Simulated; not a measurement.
# Co2LuSi2, PBE: a self-consistent calculation at fixed positions

Program: an electronic-structure code (development build), plane waves with its own PAW datasets. The cell is a known structure type with other elements put in, then strained and with its atoms displaced. It was generated, and needn't be a real material.

## Input

Lengths are in Å, energies in eV and positions fractional. Keys for the starting density, mixing and convergence are left out.

```yaml
crystal:
  lattice:
    - [-0.016876, 3.873899, -0.047113]
    - [4.093538, -0.016876, 0.035813]
    - [1.994147, 1.986637, -5.012552]
  atoms:
    - { symbol: Co, position: [0.727119, 0.256173, 0.525319] }
    - { symbol: Co, position: [0.234199, 0.750032, 0.520975] }
    - { symbol: Lu, position: [0.990073, 0.963753, 0.001579] }
    - { symbol: Si, position: [0.369478, 0.358533, 0.27422] }
    - { symbol: Si, position: [0.64486, 0.626691, 0.732748] }
kpoints:
  mp_grid: { grid: [5, 5, 4], shift: [0.0, 0.5, 0.0] }
magnetization:
  spin_polarized: false
scf:
  occupations: { method: fermi_dirac }
  lower_state_search: "off"
hamiltonian:
  pseudopotentials: { kind: paw }
  xc: pbe
basis:
  ecutwfc: 420
```

## Result

- Free energy: -26259.7239 eV per cell, -5251.9448 eV per atom (its zero depends on the PAW datasets)
- Energy extrapolated to zero smearing: -26259.6615 eV per cell
- Valence electrons: 67
- k-points at the start of the run: 51
- Spin: not polarised

Electrons near each atom are the smooth valence density's integral over a sphere (radii in Å: Co 1.39, Lu 1.40, Si 1.40). The spheres may overlap, only waves up to 11 Å⁻¹ are summed, and the values aren't ionic charges.

| Atom | Electrons |
|---|---|
| Co 1 | 16.99 |
| Co 2 | 17.01 |
| Lu 3 | 22.78 |
| Si 4 | 3.58 |
| Si 5 | 3.90 |

Long-wave Fourier components of the smooth valence density, as its integral over the cell times exp(-iG·r), in electrons:

| h k l | d, Å | Re | Im |
|---|---|---|---|
| 0 0 1 | 5.005 | -9.34 | 4.21 |
| 0 1 0 | 3.812 | 15.9 | 4.30 |
| 0 1 1 | 3.766 | 17.4 | 3.97 |
| 1 0 1 | 3.641 | 16.9 | 1.15 |
| 1 0 0 | 3.584 | 16.1 | 1.21 |
| 1 -1 0 | 2.825 | -6.16 | -6.38 |
| 1 1 1 | 2.802 | -6.85 | 5.57 |
| 0 1 -1 | 2.609 | 16.5 | 3.80 |
| 0 1 2 | 2.564 | 15.2 | 3.56 |
| 1 0 2 | 2.558 | 16.5 | 0.55 |
| 0 0 2 | 2.503 | 35.7 | -6.77 |
| 1 0 -1 | 2.499 | 16.8 | 1.26 |
| 1 -1 1 | 2.491 | 37.4 | -2.69 |
| 1 1 2 | 2.450 | 36.2 | -0.20 |

This state isn't known to be the ground state.
